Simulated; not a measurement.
# F6NaYCs2, a composed functional: a self-consistent calculation at fixed positions

Program: an electronic-structure code (development build), plane waves with its own PAW datasets. The cell is a known structure type with other elements put in, at an estimated volume, with no exact symmetry. It was generated, and needn't be a real material.

## Input

Lengths are in Å, energies in eV and positions fractional. Keys for the starting density, mixing and convergence are left out.

```yaml
crystal:
  lattice:
    - [-0.06058559, 4.60540229, 4.5528463]
    - [4.52524681, -0.07280532, 4.56506603]
    - [4.46977486, 4.56215007, -0.01733237]
  atoms:
    - { symbol: F, position: [0.744324, 0.23219, 0.252234] }
    - { symbol: F, position: [0.216018, 0.760015, 0.269516] }
    - { symbol: F, position: [0.228344, 0.752065, 0.759324] }
    - { symbol: F, position: [0.810494, 0.251832, 0.705297] }
    - { symbol: F, position: [0.223227, 0.226584, 0.793212] }
    - { symbol: F, position: [0.720505, 0.729851, 0.290337] }
    - { symbol: Na, position: [0.476325, 0.501426, 0.495129] }
    - { symbol: "Y", position: [0.992971, 0.040548, 0.980722] }
    - { symbol: Cs, position: [0.244297, 0.250007, 0.265179] }
    - { symbol: Cs, position: [0.721712, 0.742926, 0.760116] }
kpoints:
  mp_grid: { grid: [4, 4, 4], shift: [0.0, 0.5, 0.0] }
magnetization:
  spin_polarized: false
scf:
  occupations: { method: fermi_dirac }
  lower_state_search: "off"
hamiltonian:
  pseudopotentials: { kind: paw }
  xc: { exchange: r2scan, correlation: pbesol }
basis:
  ecutwfc: 500
```

## Result

- Free energy: -21634.2033 eV per cell, -2163.4203 eV per atom (its zero depends on the PAW datasets)
- Energy extrapolated to zero smearing: -21634.2033 eV per cell
- Valence electrons: 80
- k-points at the start of the run: 32
- Spin: not polarised

Electrons near each atom are the smooth valence density's integral over a sphere (radii in Å: F 0.96, Na 1.40, Y 1.40, Cs 1.40). The spheres may overlap, only waves up to 11 Å⁻¹ are summed, and the values aren't ionic charges.

| Atom | Electrons |
|---|---|
| F 1 | 6.77 |
| F 2 | 6.74 |
| F 3 | 6.74 |
| F 4 | 6.76 |
| F 5 | 6.83 |
| F 6 | 6.72 |
| Na 7 | 8.39 |
| Y 8 | 9.16 |
| Cs 9 | 6.70 |
| Cs 10 | 6.69 |

Long-wave Fourier components of the smooth valence density, as its integral over the cell times exp(-iG·r), in electrons:

| h k l | d, Å | Re | Im |
|---|---|---|---|
| 0 1 0 | 5.332 | 0.93 | -1.67 |
| 1 0 0 | 5.314 | 3.83 | -1.15 |
| 0 0 1 | 5.247 | -2.41 | 0.34 |
| 1 1 1 | 5.221 | 2.76 | -1.83 |
| 1 0 1 | 4.619 | 17.0 | 1.88 |
| 1 1 0 | 4.567 | 17.1 | -5.65 |
| 0 1 1 | 4.527 | 16.8 | -1.48 |
| 1 -1 0 | 3.275 | 8.33 | 3.93 |
| 0 1 -1 | 3.258 | 8.61 | -3.90 |
| 2 1 1 | 3.237 | 8.28 | 3.79 |
| 1 0 -1 | 3.217 | 7.25 | -6.38 |
| 1 2 1 | 3.213 | 7.60 | -5.15 |
| 1 1 2 | 3.193 | 7.34 | -2.23 |
| 1 -1 1 | 2.802 | -2.30 | 0.66 |

This state isn't known to be the ground state.
